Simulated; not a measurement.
# Fe, PBE: a self-consistent calculation at fixed positions

Program: an electronic-structure code (development build), plane waves with its own PAW datasets. The system is an isolated atom, molecule or cluster in a periodic box.

## Input

Lengths are in Å, energies in eV and positions fractional. Keys for the starting density, mixing and convergence are left out.

```yaml
crystal:
  lattice:
    - [10.30253, 0.0, 0.0]
    - [0.0, 10.180439, 0.0]
    - [0.0, 0.0, 10.402987]
  atoms:
    - { symbol: Fe, position: [0.5, 0.5, 0.5], spin: 4.0 }
kpoints:
  mp_grid: { grid: [1, 1, 1], shift: [0.0, 0.0, 0.0] }
magnetization:
  spin_polarized: true
scf:
  occupations: { method: gaussian, width: 0.0119 }
hamiltonian:
  pseudopotentials: { kind: paw }
  xc: pbe
basis:
  ecutwfc: 420
```

## Result

- Free energy: -4475.5754 eV per cell, -4475.5754 eV per atom (its zero depends on the PAW datasets)
- Energy extrapolated to zero smearing: -4475.5754 eV per cell
- Valence electrons: 16
- k-points at the start of the run: 1
- Spin: collinear
- Total spin moment of the cell: about 4.0 μB

Electrons near each atom are the smooth valence density's integral over a sphere (radii in Å: Fe 1.40). The spheres may overlap, only waves up to 11 Å⁻¹ are summed, and the values aren't ionic charges. The spin moments are the program's own, from other spheres that don't overlap.

| Atom | Electrons | Spin moment, μB |
|---|---|---|
| Fe 1 | 14.72 | 4.00 |

Long-wave Fourier components of the smooth valence density, as its integral over the cell times exp(-iG·r), in electrons:

| h k l | d, Å | Re | Im |
|---|---|---|---|
| 0 0 1 | 10.403 | -15.5 | 0.00 |
| 1 0 0 | 10.303 | -15.4 | 0.00 |
| 0 1 0 | 10.180 | -15.3 | 0.00 |
| 1 0 1 | 7.320 | 14.9 | 0.00 |
| 1 0 -1 | 7.320 | 14.9 | 0.00 |
| 0 1 1 | 7.276 | 14.9 | 0.00 |
| 0 1 -1 | 7.276 | 14.9 | 0.00 |
| 1 1 0 | 7.241 | 14.8 | 0.00 |
| 1 -1 0 | 7.241 | 14.8 | 0.00 |
| 1 1 1 | 5.943 | -14.4 | 0.00 |
| 1 1 -1 | 5.943 | -14.4 | 0.00 |
| 1 -1 1 | 5.943 | -14.4 | 0.00 |
| 1 -1 -1 | 5.943 | -14.4 | 0.00 |
| 0 0 2 | 5.202 | 14.1 | 0.00 |

This state isn't known to be the ground state.
